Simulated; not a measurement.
# BaMn2O2Ge, r2SCANh: a self-consistent calculation at fixed positions

Program: an electronic-structure code (development build), plane waves with its own PAW datasets. The cell is a crystal's, with a point defect. It was generated, and needn't be a real material.

## Input

Lengths are in Å, energies in eV and positions fractional. Keys for the starting density, mixing and convergence are left out.

```yaml
crystal:
  lattice:
    - [0.000933, 0.007512, 3.683434]
    - [0.003754, -4.522086, -0.009274]
    - [5.687, 2.252593, -1.83564]
  atoms:
    - { symbol: Ba, position: [0.478141, 0.00368, 0.995235] }
    - { symbol: Mn, position: [0.19219, 0.721175, 0.386327], spin: 4.5 }
    - { symbol: Mn, position: [0.782997, 0.320529, 0.63415], spin: 4.5 }
    - { symbol: O, position: [0.239445, 0.232892, 0.406654] }
    - { symbol: Ge, position: [0.788663, 0.837878, 0.614005] }
    - { symbol: O, position: [0.021659, 0.48118, 0.997556] }
kpoints:
  mp_grid: { grid: [3, 3, 2], shift: [0, 0, 0] }
magnetization:
  spin_polarized: true
scf:
  occupations: { method: fermi_dirac }
hamiltonian:
  pseudopotentials: { kind: paw }
  xc: r2scanh
basis:
  ecutwfc: 500
```

## Result

The hybrid ran on the mesh above. Its free energy and density were then corrected to a 5×4×3 mesh, by adding the change that an r2SCAN run showed between the two meshes.

- Free energy: -19211.2637 eV per cell, -3201.8773 eV per atom (its zero depends on the PAW datasets)
- Valence electrons: 66
- k-points at the start of the run: 10
- Spin: collinear
- Total spin moment of the cell: about 7.9 μB

Electrons near each atom are the smooth valence density's integral over a sphere (radii in Å: Ba 1.40, Mn 1.40, O 0.95, Ge 1.40). The spheres may overlap, only waves up to 11 Å⁻¹ are summed, and the values aren't ionic charges. The spin moments are the program's own, from other spheres that don't overlap.

| Atom | Electrons | Spin moment, μB |
|---|---|---|
| Ba 1 | 7.46 | -0.01 |
| Mn 2 | 14.39 | 3.77 |
| Mn 3 | 14.59 | 3.62 |
| O 4 | 5.62 | 0.08 |
| Ge 5 | 13.91 | -0.18 |
| O 6 | 5.62 | 0.02 |

Long-wave Fourier components of the smooth valence density, as its integral over the cell times exp(-iG·r), in electrons:

| h k l | d, Å | Re | Im |
|---|---|---|---|
| 0 0 1 | 5.689 | -20.2 | 6.63 |
| 0 1 0 | 4.205 | -0.47 | 4.80 |
| 0 1 -1 | 4.200 | -6.31 | -6.84 |
| 1 0 0 | 3.505 | 9.72 | 4.66 |
| 1 0 -1 | 3.504 | 18.3 | -4.94 |
| 0 1 1 | 2.908 | 4.27 | -3.57 |
| 0 1 -2 | 2.904 | 6.63 | 3.37 |
| 1 -1 0 | 2.862 | -13.5 | -0.82 |
| 1 1 -1 | 2.850 | -13.7 | -2.85 |
| 0 0 2 | 2.845 | 10.9 | -5.18 |
| 1 0 1 | 2.643 | -25.0 | -3.04 |
| 1 0 -2 | 2.642 | -28.4 | -3.19 |
| 1 -1 -1 | 2.557 | -1.65 | -0.89 |
| 1 -1 1 | 2.556 | -4.31 | 3.80 |

This state isn't known to be the ground state.
